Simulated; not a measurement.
# CH3, a composed functional: a self-consistent calculation at fixed positions

Program: an electronic-structure code (development build), plane waves with its own PAW datasets. The system is an isolated atom, molecule or cluster in a periodic box.

## Input

Lengths are in Å, energies in eV and positions fractional. Keys for the starting density, mixing and convergence are left out.

```yaml
crystal:
  lattice:
    - [8.882992, 0.0, 0.0]
    - [0.0, 9.068362, 0.0]
    - [0.0, 0.0, 8.309462]
  atoms:
    - { symbol: C, position: [0.467654599, 0.51745304, 0.537228021], spin: 1.0 }
    - { symbol: H, position: [0.413720745, 0.412565987, 0.505513895] }
    - { symbol: H, position: [0.43578893, 0.587434013, 0.460399983] }
    - { symbol: H, position: [0.586279255, 0.502004832, 0.539600017] }
kpoints:
  mp_grid: { grid: [1, 1, 1], shift: [0.0, 0.0, 0.0] }
magnetization:
  spin_polarized: true
scf:
  occupations: { method: gaussian, width: 0.1857 }
hamiltonian:
  pseudopotentials: { kind: paw }
  xc: { exchange: { slater: 0.19, rpw86: 0.81 }, correlation: vwn5 }
basis:
  ecutwfc: 420
```

## Result

- Free energy: -304.3896 eV per cell, -76.0974 eV per atom (its zero depends on the PAW datasets)
- Energy extrapolated to zero smearing: -304.3896 eV per cell
- Valence electrons: 7
- k-points at the start of the run: 1
- Spin: collinear
- Total spin moment of the cell: about 1.0 μB

Electrons near each atom are the smooth valence density's integral over a sphere (radii in Å: C 1.06, H 0.66). The spheres may overlap, only waves up to 11 Å⁻¹ are summed, and the values aren't ionic charges. The spin moments are the program's own, from other spheres that don't overlap.

| Atom | Electrons | Spin moment, μB |
|---|---|---|
| C 1 | 4.37 | 0.13 |
| H 2 | 0.87 | 0.00 |
| H 3 | 1.09 | 0.00 |
| H 4 | 0.91 | 0.00 |

Long-wave Fourier components of the smooth valence density, as its integral over the cell times exp(-iG·r), in electrons:

| h k l | d, Å | Re | Im |
|---|---|---|---|
| 0 1 0 | 9.068 | -6.33 | 0.44 |
| 1 0 0 | 8.883 | -6.19 | -1.15 |
| 0 0 1 | 8.309 | -6.36 | 0.96 |
| 1 1 0 | 6.346 | 5.63 | 0.54 |
| 1 -1 0 | 6.346 | 5.59 | 1.40 |
| 0 1 1 | 6.126 | 5.78 | -1.29 |
| 0 1 -1 | 6.126 | 5.74 | 0.53 |
| 1 0 1 | 6.068 | 5.65 | 0.20 |
| 1 0 -1 | 6.068 | 5.62 | 1.91 |
| 1 1 1 | 5.043 | -5.15 | 0.27 |
| 1 1 -1 | 5.043 | -5.10 | -1.29 |
| 1 -1 1 | 5.043 | -5.10 | -0.42 |
| 1 -1 -1 | 5.043 | -5.11 | -2.11 |
| 0 2 0 | 4.534 | 4.68 | -0.72 |

This state isn't known to be the ground state.
